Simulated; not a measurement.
# F2LiCr, a composed functional: a self-consistent calculation at fixed positions

Program: an electronic-structure code (development build), plane waves with its own PAW datasets. The cell is a known structure type with other elements put in, then strained and with its atoms displaced. It was generated, and needn't be a real material.

## Input

Lengths are in Å, energies in eV and positions fractional. Keys for the starting density, mixing and convergence are left out.

```yaml
crystal:
  lattice:
    - [3.01323, -0.020448, 0.027906]
    - [-1.524324, 2.633234, -0.057555]
    - [0.058079, -1.832155, 4.91854]
  atoms:
    - { symbol: F, position: [0.2484, 0.470545, 0.72062] }
    - { symbol: F, position: [0.736733, 0.477609, 0.276468] }
    - { symbol: Li, position: [0.984085, 0.000607, 0.01024] }
    - { symbol: Cr, position: [0.519167, 0.040891, 0.509835], spin: 3.0 }
kpoints:
  mp_grid: { grid: [4, 5, 2], shift: [0, 0, 0] }
magnetization:
  spin_polarized: true
scf:
  occupations: { method: fermi_dirac }
hamiltonian:
  pseudopotentials: { kind: paw }
  xc:
    exchange: pbe
    correlation: pbe
    exx: { coeff: 0.158, omega: 0.179 }
basis:
  ecutwfc: 420
```

## Result

The hybrid ran on the mesh above. Its free energy and density were then corrected to a 7×7×4 mesh, by adding the change that a PBE run showed between the two meshes.

- Free energy: -5198.1758 eV per cell, -1299.5439 eV per atom (its zero depends on the PAW datasets)
- Valence electrons: 31
- k-points at the start of the run: 22
- Spin: collinear
- Total spin moment of the cell: about 4.9 μB

Electrons near each atom are the smooth valence density's integral over a sphere (radii in Å: F 0.96, Li 1.40, Cr 1.40). The spheres may overlap, only waves up to 11 Å⁻¹ are summed, and the values aren't ionic charges. The spin moments are the program's own, from other spheres that don't overlap.

| Atom | Electrons | Spin moment, μB |
|---|---|---|
| F 1 | 6.84 | 0.11 |
| F 2 | 6.81 | 0.10 |
| Li 3 | 2.89 | 0.03 |
| Cr 4 | 13.96 | 3.38 |

Long-wave Fourier components of the smooth valence density, as its integral over the cell times exp(-iG·r), in electrons:

| h k l | d, Å | Re | Im |
|---|---|---|---|
| 0 0 1 | 4.887 | -11.8 | 0.56 |
| 0 1 -1 | 2.596 | -5.31 | 2.00 |
| 1 -1 0 | 2.571 | -6.32 | -1.07 |
| 1 0 0 | 2.557 | -7.23 | 1.19 |
| 1 -1 1 | 2.499 | 0.43 | 1.73 |
| 1 0 -1 | 2.449 | 0.50 | -0.55 |
| 0 0 2 | 2.443 | 0.79 | -1.40 |
| 0 1 0 | 2.443 | 0.20 | -3.67 |
| 0 1 -2 | 2.167 | 17.1 | 0.38 |
| 1 0 1 | 2.119 | 17.1 | -0.80 |
| 1 -1 -1 | 2.103 | 16.8 | 0.67 |
| 1 -1 2 | 1.989 | -3.08 | -0.35 |
| 1 0 -2 | 1.945 | -2.32 | 0.40 |
| 0 1 1 | 1.923 | -3.34 | 2.21 |

This state isn't known to be the ground state.
